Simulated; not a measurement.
# Zn8F15, r2SCAN: a self-consistent calculation at fixed positions

Program: an electronic-structure code (development build), plane waves with its own PAW datasets. The cell is a crystal's, with a point defect. It was generated, and needn't be a real material.

## Input

Lengths are in Å, energies in eV and positions fractional. Keys for the starting density, mixing and convergence are left out.

```yaml
crystal:
  lattice:
    - [9.271127, -0.319255, 0.140005]
    - [-0.159628, 4.76466, 0.124401]
    - [0.093255, 0.165724, 6.321624]
  atoms:
    - { symbol: Zn, position: [0.000537, 0.989358, 0.993811] }
    - { symbol: Zn, position: [0.992545, 0.009857, 0.50084] }
    - { symbol: Zn, position: [0.504366, 0.02285, 0.992255] }
    - { symbol: Zn, position: [0.498588, 0.003213, 0.50475] }
    - { symbol: Zn, position: [0.265438, 0.514101, 0.258749] }
    - { symbol: Zn, position: [0.247304, 0.490982, 0.761759] }
    - { symbol: Zn, position: [0.747282, 0.530929, 0.251711] }
    - { symbol: Zn, position: [0.738973, 0.532232, 0.752516] }
    - { symbol: F, position: [0.152768, 0.297452, 0.006801] }
    - { symbol: F, position: [0.153885, 0.29077, 0.499292] }
    - { symbol: F, position: [0.648004, 0.314275, 0.99996] }
    - { symbol: F, position: [0.650067, 0.330297, 0.479224] }
    - { symbol: F, position: [0.098892, 0.815712, 0.253871] }
    - { symbol: F, position: [0.594276, 0.804894, 0.259987] }
    - { symbol: F, position: [0.604812, 0.826165, 0.750044] }
    - { symbol: F, position: [0.337073, 0.680208, 0.008993] }
    - { symbol: F, position: [0.342906, 0.719887, 0.481168] }
    - { symbol: F, position: [0.844392, 0.686563, 0.003563] }
    - { symbol: F, position: [0.851806, 0.695465, 0.487879] }
    - { symbol: F, position: [0.397792, 0.19689, 0.259045] }
    - { symbol: F, position: [0.392725, 0.205502, 0.747512] }
    - { symbol: F, position: [0.900951, 0.183979, 0.241939] }
    - { symbol: F, position: [0.912209, 0.206056, 0.75805] }
kpoints:
  mp_grid: { grid: [2, 4, 3], shift: [0.0, 0.0, 0.0] }
magnetization:
  spin_polarized: false
scf:
  occupations: { method: cold, width: 0.0258 }
  lower_state_search: "off"
hamiltonian:
  pseudopotentials: { kind: paw }
  xc: r2scan
basis:
  ecutwfc: 500
```

## Result

- Free energy: -38762.9446 eV per cell, -1685.3454 eV per atom (its zero depends on the PAW datasets)
- Energy extrapolated to zero smearing: -38762.9446 eV per cell
- Valence electrons: 201
- k-points at the start of the run: 14
- Spin: not polarised

Electrons near each atom are the smooth valence density's integral over a sphere (radii in Å: Zn 1.40, F 0.96). The spheres may overlap, only waves up to 11 Å⁻¹ are summed, and the values aren't ionic charges.

| Atom | Electrons |
|---|---|
| Zn 1 | 11.48 |
| Zn 2 | 11.55 |
| Zn 3 | 11.45 |
| Zn 4 | 11.59 |
| Zn 5 | 11.93 |
| Zn 6 | 11.45 |
| Zn 7 | 11.92 |
| Zn 8 | 11.48 |
| F 9 | 6.77 |
| F 10 | 6.76 |
| F 11 | 6.80 |
| F 12 | 6.79 |
| F 13 | 6.74 |
| F 14 | 6.76 |
| F 15 | 6.77 |
| F 16 | 6.80 |
| F 17 | 6.79 |
| F 18 | 6.80 |
| F 19 | 6.79 |
| F 20 | 6.76 |
| F 21 | 6.76 |
| F 22 | 6.75 |
| F 23 | 6.73 |

Long-wave Fourier components of the smooth valence density, as its integral over the cell times exp(-iG·r), in electrons:

| h k l | d, Å | Re | Im |
|---|---|---|---|
| 1 0 0 | 9.252 | -6.46 | 3.28 |
| 0 0 1 | 6.313 | -0.07 | -8.52 |
| 1 0 1 | 5.295 | -2.43 | -3.54 |
| 1 0 -1 | 5.137 | 4.65 | 4.08 |
| 0 1 0 | 4.751 | -1.42 | -3.85 |
| 2 0 0 | 4.626 | -3.41 | 5.69 |
| 1 -1 0 | 4.350 | 8.87 | 3.81 |
| 1 1 0 | 4.113 | -6.93 | -2.99 |
| 0 1 1 | 3.898 | 6.30 | -2.17 |
| 2 0 1 | 3.791 | -2.68 | -1.80 |
| 0 1 -1 | 3.702 | -10.0 | -0.77 |
| 2 0 -1 | 3.675 | 0.62 | -1.30 |
| 1 -1 -1 | 3.640 | 6.23 | -2.30 |
| 1 1 1 | 3.546 | 3.72 | -5.78 |

This state isn't known to be the ground state.
